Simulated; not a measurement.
# SmN, HSE06: a self-consistent calculation at fixed positions

Program: an electronic-structure code (development build), plane waves with its own PAW datasets. The cell is a known structure type with other elements put in, at an estimated volume. It was generated, and needn't be a real material.

## Input

Lengths are in Å, energies in eV and positions fractional. Keys for the starting density, mixing and convergence are left out.

```yaml
crystal:
  lattice:
    - [0.0, 2.556077, 2.556077]
    - [2.556077, 0.0, 2.556077]
    - [2.556077, 2.556077, 0.0]
  atoms:
    - { symbol: Sm, position: [0.0, 0.0, 0.0], spin: 5.0 }
    - { symbol: "N", position: [0.5, 0.5, 0.5], spin: 0.0 }
kpoints:
  mp_grid: { grid: [4, 4, 4], shift: [0, 0, 0] }
magnetization:
  spin_polarized: true
scf:
  occupations: { method: fermi_dirac }
hamiltonian:
  pseudopotentials: { kind: paw }
  xc: hse06
basis:
  ecutwfc: 420
```

## Result

The hybrid ran on the mesh above. Its free energy and density were then corrected to a 6×6×6 mesh, by adding the change that a PBE run showed between the two meshes.

- Free energy: -8632.9756 eV per cell, -4316.4878 eV per atom (its zero depends on the PAW datasets)
- Valence electrons: 21
- Spin: collinear
- Total spin moment of the cell: about 5.0 μB

Electrons near each atom are the smooth valence density's integral over a sphere (radii in Å: Sm 1.40, N 1.02). The spheres may overlap, only waves up to 11 Å⁻¹ are summed, and the values aren't ionic charges. The spin moments are the program's own, from other spheres that don't overlap.

| Atom | Electrons | Spin moment, μB |
|---|---|---|
| Sm 1 | 13.61 | 4.98 |
| N 2 | 4.79 | -0.14 |

Long-wave Fourier components of the smooth valence density, as its integral over the cell times exp(-iG·r), in electrons:

| h k l | d, Å | Re | Im |
|---|---|---|---|
| 0 1 0 | 2.951 | 4.98 | 0.00 |
| 1 0 0 | 2.951 | 4.98 | 0.00 |
| 0 0 1 | 2.951 | 4.98 | 0.00 |
| 1 1 1 | 2.951 | 4.98 | 0.00 |
| 0 1 1 | 2.556 | 10.3 | 0.00 |
| 1 0 1 | 2.556 | 10.3 | 0.00 |
| 1 1 0 | 2.556 | 10.3 | 0.00 |
| 1 2 1 | 1.807 | 5.71 | 0.00 |
| 1 -1 0 | 1.807 | 5.73 | 0.00 |
| 2 1 1 | 1.807 | 5.71 | 0.00 |
| 0 1 -1 | 1.807 | 5.71 | 0.00 |
| 1 0 -1 | 1.807 | 5.71 | 0.00 |
| 1 1 2 | 1.807 | 5.73 | 0.00 |
| 0 2 1 | 1.541 | 1.77 | 0.00 |

This state isn't known to be the ground state. A hybrid can settle in a wrong state on a partly filled d or f shell, so these values are doubtful.
